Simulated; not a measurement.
# In3Rh3Dy3, PBE +U: a self-consistent calculation at fixed positions

Program: an electronic-structure code (development build), plane waves with its own PAW datasets. The cell is strained, with displaced atoms. It was generated, and needn't be a real material.

## Input

Lengths are in Å, energies in eV and positions fractional. Keys for the starting density, mixing and convergence are left out.

```yaml
crystal:
  lattice:
    - [7.455426, 0.032487, 0.013413]
    - [-3.699578, 6.495265, -0.007962]
    - [0.006968, -0.000753, 3.781768]
  atoms:
    - { symbol: In, position: [0.280673, 0.020118, 0.011982] }
    - { symbol: In, position: [0.771267, 0.764652, 0.009758] }
    - { symbol: In, position: [0.99934, 0.265083, 0.996713] }
    - { symbol: Rh, position: [0.005949, 0.998554, 0.469076] }
    - { symbol: Rh, position: [0.352141, 0.666318, 0.015348] }
    - { symbol: Rh, position: [0.676953, 0.350719, 0.973274] }
    - { symbol: Dy, position: [0.594715, 0.00234, 0.487877] }
    - { symbol: Dy, position: [0.402278, 0.384162, 0.519605] }
    - { symbol: Dy, position: [0.009994, 0.58566, 0.456811] }
kpoints:
  mp_grid: { grid: [3, 3, 5], shift: [0.5, 0.0, 0.5] }
magnetization:
  spin_polarized: false
scf:
  occupations: { method: cold, width: 0.2389 }
hamiltonian:
  pseudopotentials: { kind: paw }
  xc: pbe
  hubbard:
    projectors: all-electron-ortho-atomic
    sites: [{ species: Dy, l: f, u: 7.07, j: 0.57 }]
basis:
  ecutwfc: 420
```

## Result

- Free energy: -67805.4449 eV per cell, -7533.9383 eV per atom (its zero depends on the PAW datasets)
- Energy extrapolated to zero smearing: -67805.4859 eV per cell
- Valence electrons: 150
- k-points at the start of the run: 23
- Spin: not polarised

Electrons near each atom are the smooth valence density's integral over a sphere (radii in Å: In 1.40, Rh 1.40, Dy 1.40). The spheres may overlap, only waves up to 11 Å⁻¹ are summed, and the values aren't ionic charges.

| Atom | Electrons |
|---|---|
| In 1 | 11.69 |
| In 2 | 11.70 |
| In 3 | 11.67 |
| Rh 4 | 16.49 |
| Rh 5 | 16.27 |
| Rh 6 | 16.35 |
| Dy 7 | 18.06 |
| Dy 8 | 18.08 |
| Dy 9 | 18.07 |

Eigenvalues of the Hubbard occupation matrices (for one spin):

- Dy 7 4f: 0.00 0.00 0.92 0.99 0.99 1.00 1.00
- Dy 8 4f: 0.00 0.00 0.92 0.99 0.99 1.00 1.00
- Dy 9 4f: 0.00 0.00 0.92 0.99 0.99 1.00 1.00

Long-wave Fourier components of the smooth valence density, as its integral over the cell times exp(-iG·r), in electrons:

| h k l | d, Å | Re | Im |
|---|---|---|---|
| 0 1 0 | 6.511 | -0.98 | -3.37 |
| 1 0 0 | 6.494 | -1.49 | -0.35 |
| 1 -1 0 | 6.446 | -1.33 | -1.12 |
| 0 0 1 | 3.782 | -3.68 | -5.89 |
| 1 1 0 | 3.765 | 4.47 | 11.4 |
| 1 -2 0 | 3.737 | 15.4 | 11.1 |
| 2 -1 0 | 3.728 | 8.81 | -10.5 |
| 1 0 1 | 3.272 | -7.96 | -3.81 |
| 0 1 -1 | 3.271 | -14.2 | 4.73 |
| 0 1 1 | 3.270 | -2.03 | -0.60 |
| 1 -1 1 | 3.267 | -3.89 | 3.28 |
| 1 0 -1 | 3.264 | -4.96 | 8.86 |
| 1 -1 -1 | 3.257 | -5.73 | -1.80 |
| 0 2 0 | 3.256 | 15.6 | 3.30 |

A later search on this cell and these settings reached a state 1.4 meV per atom lower, so the state above isn't the ground state.
